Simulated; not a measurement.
# Cr2Au2O6, revPBE: a self-consistent calculation at fixed positions

Program: an electronic-structure code (development build), plane waves with its own PAW datasets. The cell is a known structure type with other elements put in, at an estimated volume. It was generated, and needn't be a real material.

## Input

Lengths are in Å, energies in eV and positions fractional. Keys for the starting density, mixing and convergence are left out.

```yaml
crystal:
  lattice:
    - [2.666296, 4.618158, 0.0]
    - [-2.666296, 4.618158, 0.0]
    - [-2.666296, 1.539383, 4.888328]
  atoms:
    - { symbol: Cr, position: [0.35412, 0.29176, 0.06236] }
    - { symbol: Cr, position: [0.64588, 0.70824, 0.93764] }
    - { symbol: Au, position: [0.14523, 0.70954, 0.43569] }
    - { symbol: Au, position: [0.85477, 0.29046, 0.56431] }
    - { symbol: O, position: [0.55162, 0.17986, 0.75906] }
    - { symbol: O, position: [0.26852, 0.79256, 0.75906] }
    - { symbol: O, position: [0.93892, 0.50946, 0.75906] }
    - { symbol: O, position: [0.44838, 0.82014, 0.24094] }
    - { symbol: O, position: [0.73148, 0.20744, 0.24094] }
    - { symbol: O, position: [0.06108, 0.49054, 0.24094] }
kpoints:
  mp_grid: { grid: [4, 5, 4], shift: [0.0, 0.0, 0.0] }
magnetization:
  spin_polarized: false
scf:
  occupations: { method: fermi_dirac }
  lower_state_search: "off"
hamiltonian:
  pseudopotentials: { kind: paw }
  xc: revpbe
basis:
  ecutwfc: 420
```

## Result

- Free energy: -36483.8754 eV per cell, -3648.3875 eV per atom (its zero depends on the PAW datasets)
- Energy extrapolated to zero smearing: -36483.6911 eV per cell
- Valence electrons: 102
- k-points at the start of the run: 42
- Spin: not polarised

Electrons near each atom are the smooth valence density's integral over a sphere (radii in Å: Cr 1.40, Au 1.40, O 0.95). The spheres may overlap, only waves up to 11 Å⁻¹ are summed, and the values aren't ionic charges.

| Atom | Electrons |
|---|---|
| Cr 1 | 13.48 |
| Cr 2 | 13.48 |
| Au 3 | 17.88 |
| Au 4 | 17.88 |
| O 5 | 5.59 |
| O 6 | 5.59 |
| O 7 | 5.59 |
| O 8 | 5.59 |
| O 9 | 5.59 |
| O 10 | 5.59 |

Long-wave Fourier components of the smooth valence density, as its integral over the cell times exp(-iG·r), in electrons:

| h k l | d, Å | Re | Im |
|---|---|---|---|
| 0 0 1 | 4.888 | -5.18 | 0.00 |
| 0 1 1 | 4.405 | 3.11 | 0.00 |
| 1 1 0 | 4.405 | 3.11 | 0.00 |
| 1 0 0 | 4.405 | 3.11 | 0.00 |
| 0 1 0 | 3.908 | -15.6 | 0.00 |
| 1 0 -1 | 3.908 | -15.6 | 0.00 |
| 1 1 1 | 3.908 | -15.6 | 0.00 |
| 0 1 2 | 2.871 | -32.6 | 0.00 |
| 1 1 -1 | 2.871 | -32.6 | 0.00 |
| 1 0 1 | 2.871 | -32.6 | 0.00 |
| 1 2 1 | 2.666 | 26.2 | 0.00 |
| 1 -1 -1 | 2.666 | 26.2 | 0.00 |
| 2 1 0 | 2.666 | 26.2 | 0.00 |
| 0 0 2 | 2.444 | 2.02 | 0.00 |

This state isn't known to be the ground state.
